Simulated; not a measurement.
# O2SeEr2, PBE with spin-orbit coupling: a self-consistent calculation at fixed positions

Program: an electronic-structure code (development build), plane waves with its own PAW datasets. The cell is a known structure type with other elements put in, then strained and with its atoms displaced. It was generated, and needn't be a real material.

## Input

Lengths are in Å, energies in eV and positions fractional. Keys for the starting density, mixing and convergence are left out.

```yaml
crystal:
  lattice:
    - [0.037041, 3.797308, 0.051095]
    - [3.641726, 0.037041, 0.017269]
    - [1.812071, 1.836366, -5.972617]
  atoms:
    - { symbol: O, position: [0.256908, 0.734778, 0.522647] }
    - { symbol: O, position: [0.789691, 0.246846, 0.485072] }
    - { symbol: Se, position: [0.025914, 0.008431, 0.007302] }
    - { symbol: Er, position: [0.373524, 0.391983, 0.308806], spin: 3, spin_axis: [0.27852, 0.28226, -0.91802] }
    - { symbol: Er, position: [0.690115, 0.643915, 0.669904], spin: 3, spin_axis: [0.27852, 0.28226, -0.91802] }
kpoints:
  mp_grid: { grid: [5, 5, 3], shift: [0.0, 0.0, 0.5] }
magnetization:
  noncollinear: true
  spin_orbit: true
scf:
  occupations: { method: fermi_dirac }
hamiltonian:
  pseudopotentials: { kind: paw_fr }
  xc: pbe
basis:
  ecutwfc: 420
```

## Result

- Free energy: -30815.5006 eV per cell, -6163.1001 eV per atom (its zero depends on the PAW datasets)
- Energy extrapolated to zero smearing: -30815.4585 eV per cell
- Valence electrons: 72
- k-points at the start of the run: 75
- Spin: spinor wavefunctions
- Total spin moment of the cell: about (2.3, 4.6, -0.7) μB

Electrons near each atom are the smooth valence density's integral over a sphere (radii in Å: O 0.95, Se 1.40, Er 1.40). The spheres may overlap, only waves up to 11 Å⁻¹ are summed, and the values aren't ionic charges. The spin moments are the program's own, under a smooth weight round each atom that overlaps its neighbours', so an atom can show some of a neighbour's spin and they needn't add up to the total.

| Atom | Electrons | Spin moment (x, y, z), μB |
|---|---|---|
| O 1 | 5.84 | 0.09, 0.18, -0.03 |
| O 2 | 5.83 | 0.08, 0.15, -0.02 |
| Se 3 | 15.04 | 0.01, 0.02, 0.00 |
| Er 4 | 20.17 | 0.97, 2.15, -0.54 |
| Er 5 | 20.30 | 1.19, 2.15, -0.08 |

Long-wave Fourier components of the smooth valence density, as its integral over the cell times exp(-iG·r), in electrons:

| h k l | d, Å | Re | Im |
|---|---|---|---|
| 0 0 1 | 6.005 | -13.1 | -1.48 |
| 1 0 0 | 3.647 | -4.08 | 1.35 |
| 1 0 1 | 3.592 | -4.74 | -0.30 |
| 0 1 0 | 3.493 | -10.4 | 1.82 |
| 0 1 1 | 3.476 | 0.20 | -0.70 |
| 0 0 2 | 3.002 | 1.31 | -3.94 |
| 1 0 -1 | 2.792 | 34.7 | -8.18 |
| 1 0 2 | 2.718 | 35.5 | -4.11 |
| 0 1 -1 | 2.706 | 36.5 | -4.49 |
| 0 1 2 | 2.682 | 38.3 | -0.87 |
| 1 1 1 | 2.654 | 26.4 | -7.92 |
| 1 -1 0 | 2.602 | 27.2 | -1.65 |
| 1 1 0 | 2.450 | 11.8 | -1.03 |
| 1 1 2 | 2.405 | 1.61 | -1.17 |

This state isn't known to be the ground state. An open f shell has many self-consistent states, and a run often ends in a higher one.
